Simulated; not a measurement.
# PbVO3, a composed functional: a self-consistent calculation at fixed positions

Program: an electronic-structure code (development build), plane waves with its own PAW datasets. The cell matches entry 4004041 of the Crystallography Open Database, at 1.000 times its volume per atom.

## Input

Lengths are in Å, energies in eV and positions fractional. Keys for the starting density, mixing and convergence are left out.

```yaml
crystal:
  lattice:
    - [3.80355157, 0.0, 0.0]
    - [0.0, 3.80355157, 0.0]
    - [0.0, 0.0, 4.6502098]
  atoms:
    - { symbol: Pb, position: [0.0, 0.0, 0.0] }
    - { symbol: V, position: [0.5, 0.5, 0.5677], spin: 2.0 }
    - { symbol: O, position: [0.5, 0.5, 0.2087] }
    - { symbol: O, position: [0.5, 0.0, 0.6919] }
    - { symbol: O, position: [0.0, 0.5, 0.6919] }
kpoints:
  mp_grid: { grid: [5, 5, 4], shift: [0, 0, 0] }
magnetization:
  spin_polarized: true
scf:
  occupations: { method: fermi_dirac, width: 0.0532 }
hamiltonian:
  pseudopotentials: { kind: paw }
  xc:
    exchange: pbe
    correlation: pbe
    exx: { coeff: 0.437, omega: 0.143 }
basis:
  ecutwfc: 420
```

## Result

- Free energy: -16527.0780 eV per cell, -3305.4156 eV per atom (its zero depends on the PAW datasets)
- Energy extrapolated to zero smearing: -16527.0780 eV per cell
- Valence electrons: 45
- k-points at the start of the run: 18
- Spin: collinear
- Total spin moment of the cell: about 1.0 μB

Electrons near each atom are the smooth valence density's integral over a sphere (radii in Å: Pb 1.40, V 1.40, O 0.95). The spheres may overlap, only waves up to 11 Å⁻¹ are summed, and the values aren't ionic charges. The spin moments are the program's own, from other spheres that don't overlap.

| Atom | Electrons | Spin moment, μB |
|---|---|---|
| Pb 1 | 11.89 | 0.00 |
| V 2 | 13.27 | 0.76 |
| O 3 | 5.75 | -0.10 |
| O 4 | 5.78 | 0.01 |
| O 5 | 5.78 | 0.01 |

Long-wave Fourier components of the smooth valence density, as its integral over the cell times exp(-iG·r), in electrons:

| h k l | d, Å | Re | Im |
|---|---|---|---|
| 0 0 1 | 4.650 | -1.57 | 9.06 |
| 0 1 0 | 3.804 | -5.20 | 0.00 |
| 1 0 0 | 3.804 | -5.20 | 0.00 |
| 0 1 1 | 2.944 | 13.5 | 0.99 |
| 0 1 -1 | 2.944 | 13.5 | -0.99 |
| 1 0 1 | 2.944 | 13.5 | 0.99 |
| 1 0 -1 | 2.944 | 13.5 | -0.99 |
| 1 1 0 | 2.689 | 9.83 | 0.00 |
| 1 -1 0 | 2.689 | 9.83 | 0.00 |
| 1 1 1 | 2.328 | 3.05 | -7.81 |
| 1 1 -1 | 2.328 | 3.05 | 7.81 |
| 1 -1 1 | 2.328 | 3.05 | -7.81 |
| 1 -1 -1 | 2.328 | 3.05 | 7.81 |
| 0 0 2 | 2.325 | 1.19 | -11.8 |

This state isn't known to be the ground state.
